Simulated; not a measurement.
# Pb2Ni3S2, PBE +U: a self-consistent calculation at fixed positions

Program: an electronic-structure code (development build), plane waves with its own PAW datasets. The cell is strained, with displaced atoms. It was generated, and needn't be a real material.

## Input

Lengths are in Å, energies in eV and positions fractional. Keys for the starting density, mixing and convergence are left out.

```yaml
crystal:
  lattice:
    - [2.815888, -1.63951, -4.590454]
    - [-0.009855, 3.256427, -4.588497]
    - [2.842064, 1.643243, 4.605163]
  atoms:
    - { symbol: Pb, position: [0.016191, 0.019602, 0.020778] }
    - { symbol: Pb, position: [0.491354, 0.480868, 0.433298] }
    - { symbol: Ni, position: [0.537381, 0.977233, 0.524805], spin: 1.0 }
    - { symbol: Ni, position: [0.008993, 0.51756, 0.553472], spin: 1.0 }
    - { symbol: Ni, position: [0.953295, 0.085647, 0.533182], spin: 1.0 }
    - { symbol: S, position: [0.308134, 0.21879, 0.83551] }
    - { symbol: S, position: [0.660362, 0.734445, 0.132882] }
kpoints:
  mp_grid: { grid: [4, 4, 4], shift: [0.5, 0.5, 0.0] }
magnetization:
  spin_polarized: true
scf:
  occupations: { method: fermi_dirac }
hamiltonian:
  pseudopotentials: { kind: paw }
  xc: pbe
  hubbard:
    projectors: all-electron-ortho-atomic
    sites: [{ species: Ni, l: d, u_eff: 5.59 }]
total_charge: -1
basis:
  ecutwfc: 420
```

## Result

- Free energy: -43118.0582 eV per cell, -6159.7226 eV per atom (its zero depends on the PAW datasets)
- Energy extrapolated to zero smearing: -43118.0200 eV per cell
- Valence electrons: 95
- k-points at the start of the run: 32
- Spin: collinear
- Total spin moment of the cell: about -0.2 μB

Electrons near each atom are the smooth valence density's integral over a sphere (radii in Å: Pb 1.40, Ni 1.38, S 1.32). The spheres may overlap, only waves up to 11 Å⁻¹ are summed, and the values aren't ionic charges. The spin moments are the program's own, from other spheres that don't overlap.

| Atom | Electrons | Spin moment, μB |
|---|---|---|
| Pb 1 | 12.04 | 0.01 |
| Pb 2 | 12.16 | 0.01 |
| Ni 3 | 18.10 | 0.14 |
| Ni 4 | 17.63 | -0.75 |
| Ni 5 | 18.07 | 0.20 |
| S 6 | 5.67 | 0.03 |
| S 7 | 5.36 | 0.03 |

Long-wave Fourier components of the smooth valence density, as its integral over the cell times exp(-iG·r), in electrons:

| h k l | d, Å | Re | Im |
|---|---|---|---|
| 0 0 1 | 4.628 | -40.4 | 5.93 |
| 1 0 0 | 4.610 | 11.8 | 5.45 |
| 0 1 0 | 4.610 | 14.0 | -6.58 |
| 1 1 -1 | 4.595 | 14.0 | 5.50 |
| 1 0 -1 | 3.999 | -1.86 | -15.9 |
| 0 1 -1 | 3.997 | -1.51 | 0.90 |
| 1 1 0 | 3.983 | -3.50 | -1.94 |
| 0 1 1 | 2.830 | 5.40 | 6.38 |
| 1 0 1 | 2.829 | 1.84 | 0.90 |
| 1 1 -2 | 2.828 | 4.07 | -11.0 |
| 1 -1 0 | 2.826 | 1.34 | 13.6 |
| 2 1 -1 | 2.815 | 5.15 | -1.18 |
| 1 2 -1 | 2.813 | 6.61 | 8.14 |
| 1 0 -2 | 2.416 | 5.97 | 19.2 |

This state isn't known to be the ground state.
